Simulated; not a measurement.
# Er2Mo2O8, PBE: a self-consistent calculation at fixed positions

Program: an electronic-structure code (development build), plane waves with its own PAW datasets. The cell is a known structure type with other elements put in, then strained and with its atoms displaced. It was generated, and needn't be a real material.

## Input

Lengths are in Å, energies in eV and positions fractional. Keys for the starting density, mixing and convergence are left out.

```yaml
crystal:
  lattice:
    - [0.076516, 5.603906, 0.183323]
    - [5.390656, 0.076516, 0.045298]
    - [2.683102, 2.635897, -5.756672]
  atoms:
    - { symbol: Er, position: [0.879687, 0.604705, 0.772976], spin: 3.0 }
    - { symbol: Er, position: [0.123163, 0.352431, 0.258225], spin: 3.0 }
    - { symbol: Mo, position: [0.368181, 0.113924, 0.76663], spin: 2.0 }
    - { symbol: Mo, position: [0.618831, 0.868923, 0.238896], spin: 2.0 }
    - { symbol: O, position: [0.172482, 0.302686, 0.9208] }
    - { symbol: O, position: [0.788839, 0.935577, 0.40781] }
    - { symbol: O, position: [0.409986, 0.791634, 0.914033] }
    - { symbol: O, position: [0.289345, 0.670536, 0.433199] }
    - { symbol: O, position: [0.835779, 0.729175, 0.09086] }
    - { symbol: O, position: [0.200089, 0.059334, 0.573142] }
    - { symbol: O, position: [0.566278, 0.205856, 0.080453] }
    - { symbol: O, position: [0.701664, 0.325814, 0.587964] }
kpoints:
  mp_grid: { grid: [4, 4, 3], shift: [0.0, 0.0, 0.0] }
magnetization:
  spin_polarized: true
scf:
  occupations: { method: gaussian, width: 0.0303 }
hamiltonian:
  pseudopotentials: { kind: paw }
  xc: pbe
basis:
  ecutwfc: 420
```

## Result

- Free energy: -38634.6951 eV per cell, -3219.5579 eV per atom (its zero depends on the PAW datasets)
- Energy extrapolated to zero smearing: -38634.6900 eV per cell
- Valence electrons: 120
- k-points at the start of the run: 26
- Spin: collinear
- Total spin moment of the cell: about 4.0 μB

Electrons near each atom are the smooth valence density's integral over a sphere (radii in Å: Er 1.40, Mo 1.40, O 0.95). The spheres may overlap, only waves up to 11 Å⁻¹ are summed, and the values aren't ionic charges. The spin moments are the program's own, from other spheres that don't overlap.

| Atom | Electrons | Spin moment, μB |
|---|---|---|
| Er 1 | 19.76 | 2.42 |
| Er 2 | 19.80 | 2.46 |
| Mo 3 | 13.79 | -0.24 |
| Mo 4 | 14.22 | -0.11 |
| O 5 | 5.75 | -0.01 |
| O 6 | 5.64 | -0.01 |
| O 7 | 5.81 | -0.01 |
| O 8 | 5.64 | -0.01 |
| O 9 | 5.90 | 0.00 |
| O 10 | 5.62 | -0.01 |
| O 11 | 5.74 | -0.01 |
| O 12 | 5.62 | -0.02 |

Long-wave Fourier components of the smooth valence density, as its integral over the cell times exp(-iG·r), in electrons:

| h k l | d, Å | Re | Im |
|---|---|---|---|
| 0 0 1 | 5.861 | 3.28 | -0.27 |
| 1 0 0 | 5.184 | 7.00 | -1.77 |
| 0 1 0 | 4.925 | -4.55 | -2.37 |
| 1 0 1 | 4.921 | -6.04 | 2.07 |
| 0 1 1 | 4.867 | -8.13 | -1.99 |
| 1 1 1 | 3.934 | -5.64 | 2.56 |
| 1 -1 0 | 3.829 | -1.27 | 0.14 |
| 1 1 0 | 3.359 | -45.9 | -3.79 |
| 1 0 -1 | 3.309 | -0.33 | 1.48 |
| 1 -1 -1 | 3.258 | -45.5 | 2.86 |
| 0 1 -1 | 3.187 | 0.79 | 4.73 |
| 1 1 2 | 3.181 | 47.3 | -1.57 |
| 1 -1 1 | 3.156 | 46.1 | -8.81 |
| 0 1 2 | 3.140 | 2.10 | -1.60 |

This state isn't known to be the ground state. An open f shell has many self-consistent states, and a run often ends in a higher one.
